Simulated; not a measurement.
# Nd2Tl5, r2SCAN +U: a self-consistent calculation at fixed positions

Program: an electronic-structure code (development build), plane waves with its own PAW datasets. The cell is a crystal's, with a point defect. It was generated, and needn't be a real material.

## Input

Lengths are in Å, energies in eV and positions fractional. Keys for the starting density, mixing and convergence are left out.

```yaml
crystal:
  lattice:
    - [4.904965, -0.106237, -4.82569]
    - [-0.046694, 4.826235, 0.059543]
    - [4.885151, 0.012849, 4.805876]
  atoms:
    - { symbol: Nd, position: [0.970652, 0.970575, 0.021276], spin: 3.0 }
    - { symbol: Nd, position: [0.441625, 0.948827, 0.502748], spin: 3.0 }
    - { symbol: Tl, position: [0.219243, 0.511745, 0.728758] }
    - { symbol: Tl, position: [0.755041, 0.484313, 0.252584] }
    - { symbol: Tl, position: [0.456508, 0.868714, 0.01038] }
    - { symbol: Tl, position: [0.24376, 0.575641, 0.22769] }
    - { symbol: Tl, position: [0.737847, 0.491579, 0.753222] }
kpoints:
  mp_grid: { grid: [3, 4, 3], shift: [0.5, 0.0, 0.5] }
magnetization:
  spin_polarized: true
scf:
  occupations: { method: fermi_dirac, width: 0.0161 }
hamiltonian:
  pseudopotentials: { kind: paw }
  xc: r2scan
  hubbard:
    projectors: all-electron-ortho-atomic
    sites: [{ species: Nd, l: f, u_eff: 6.87 }]
basis:
  ecutwfc: 500
```

## Result

- Free energy: -71982.3715 eV per cell, -10283.1959 eV per atom (its zero depends on the PAW datasets)
- Energy extrapolated to zero smearing: -71982.3704 eV per cell
- Valence electrons: 93
- k-points at the start of the run: 19
- Spin: collinear
- Total spin moment of the cell: about 6.9 μB

Electrons near each atom are the smooth valence density's integral over a sphere (radii in Å: Nd 1.40, Tl 1.40). The spheres may overlap, only waves up to 11 Å⁻¹ are summed, and the values aren't ionic charges. The spin moments are the program's own, from other spheres that don't overlap.

| Atom | Electrons | Spin moment, μB |
|---|---|---|
| Nd 1 | 11.39 | 3.15 |
| Nd 2 | 11.40 | 3.11 |
| Tl 3 | 11.36 | 0.02 |
| Tl 4 | 11.31 | 0.01 |
| Tl 5 | 11.47 | 0.00 |
| Tl 6 | 11.54 | 0.02 |
| Tl 7 | 11.28 | 0.01 |

Long-wave Fourier components of the smooth valence density, as its integral over the cell times exp(-iG·r), in electrons:

| h k l | d, Å | Re | Im |
|---|---|---|---|
| 1 0 0 | 6.877 | -8.21 | -4.92 |
| 0 0 1 | 6.852 | 11.3 | -2.08 |
| 1 0 1 | 4.894 | 9.23 | 2.26 |
| 0 1 0 | 4.824 | -12.8 | 16.0 |
| 1 0 -1 | 4.815 | 9.07 | 3.02 |
| 1 -1 0 | 4.008 | -15.4 | 2.90 |
| 0 1 1 | 3.952 | 9.88 | 3.44 |
| 0 1 -1 | 3.937 | 2.74 | 8.09 |
| 1 1 0 | 3.893 | 1.73 | -10.8 |
| 1 -1 1 | 3.469 | 7.53 | 6.68 |
| 1 -1 -1 | 3.451 | 8.28 | 1.95 |
| 2 0 0 | 3.439 | -11.7 | 7.57 |
| 0 0 2 | 3.426 | -8.51 | -6.98 |
| 1 1 1 | 3.403 | 8.70 | -4.18 |

A later search on this cell and these settings reached a lower state, so the state above isn't the ground state. An open f shell has many self-consistent states, and a run often ends in a higher one.
